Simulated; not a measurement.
# O6Li2Nb2, a composed functional: a self-consistent calculation at fixed positions

Program: an electronic-structure code (development build), plane waves with its own PAW datasets. The cell matches entry 8103744 of the Crystallography Open Database, at 1.013 times its volume per atom.

## Input

Lengths are in Å, energies in eV and positions fractional. Keys for the starting density, mixing and convergence are left out.

```yaml
crystal:
  lattice:
    - [2.58040095, 1.48979347, 4.63642522]
    - [-2.58040095, 1.48979347, 4.63642522]
    - [0.0, -2.97958693, 4.63642522]
  atoms:
    - { symbol: O, position: [0.12973, 0.38053, 0.73973] }
    - { symbol: O, position: [0.73973, 0.12973, 0.38053] }
    - { symbol: O, position: [0.38053, 0.73973, 0.12973] }
    - { symbol: O, position: [0.23973, 0.88053, 0.62973] }
    - { symbol: O, position: [0.88053, 0.62973, 0.23973] }
    - { symbol: O, position: [0.62973, 0.23973, 0.88053] }
    - { symbol: Li, position: [0.3014, 0.3014, 0.3014] }
    - { symbol: Li, position: [0.8014, 0.8014, 0.8014] }
    - { symbol: Nb, position: [0.0198, 0.0198, 0.0198] }
    - { symbol: Nb, position: [0.5198, 0.5198, 0.5198] }
kpoints:
  mp_grid: { grid: [4, 4, 4], shift: [0.0, 0.0, 0.0] }
magnetization:
  spin_polarized: false
scf:
  occupations: { method: fermi_dirac }
  lower_state_search: "off"
hamiltonian:
  pseudopotentials: { kind: paw }
  xc:
    exchange: { pbe: { weight: 1.0, kappa: 0.701, mu: 0.2468 } }
    correlation: pbesol
basis:
  ecutwfc: 420
```

## Result

- Free energy: -12993.4221 eV per cell, -1299.3422 eV per atom (its zero depends on the PAW datasets)
- Energy extrapolated to zero smearing: -12993.4221 eV per cell
- Valence electrons: 68
- k-points at the start of the run: 13
- Spin: not polarised

Electrons near each atom are the smooth valence density's integral over a sphere (radii in Å: O 0.95, Li 1.40, Nb 1.40). The spheres may overlap, only waves up to 11 Å⁻¹ are summed, and the values aren't ionic charges.

| Atom | Electrons |
|---|---|
| O 1 | 5.78 |
| O 2 | 5.78 |
| O 3 | 5.78 |
| O 4 | 5.78 |
| O 5 | 5.78 |
| O 6 | 5.78 |
| Li 7 | 3.22 |
| Li 8 | 3.22 |
| Nb 9 | 12.08 |
| Nb 10 | 12.08 |

Long-wave Fourier components of the smooth valence density, as its integral over the cell times exp(-iG·r), in electrons:

| h k l | d, Å | Re | Im |
|---|---|---|---|
| 0 1 1 | 3.760 | 16.5 | -0.40 |
| 1 0 1 | 3.760 | 16.5 | -0.40 |
| 1 1 0 | 3.760 | 16.5 | -0.40 |
| 1 1 2 | 2.744 | 7.95 | -8.29 |
| 1 2 1 | 2.744 | 7.95 | -8.29 |
| 2 1 1 | 2.744 | 7.95 | -8.29 |
| 1 -1 0 | 2.580 | 3.13 | 0.00 |
| 0 1 -1 | 2.580 | 3.13 | 0.00 |
| 1 0 -1 | 2.580 | 3.13 | 0.00 |
| 2 2 2 | 2.318 | -13.7 | -3.57 |
| 0 1 2 | 2.255 | 17.1 | 0.05 |
| 0 2 1 | 2.255 | -17.1 | -0.05 |
| 2 0 1 | 2.255 | 17.1 | 0.05 |
| 1 0 2 | 2.255 | -17.1 | -0.05 |

This state isn't known to be the ground state.
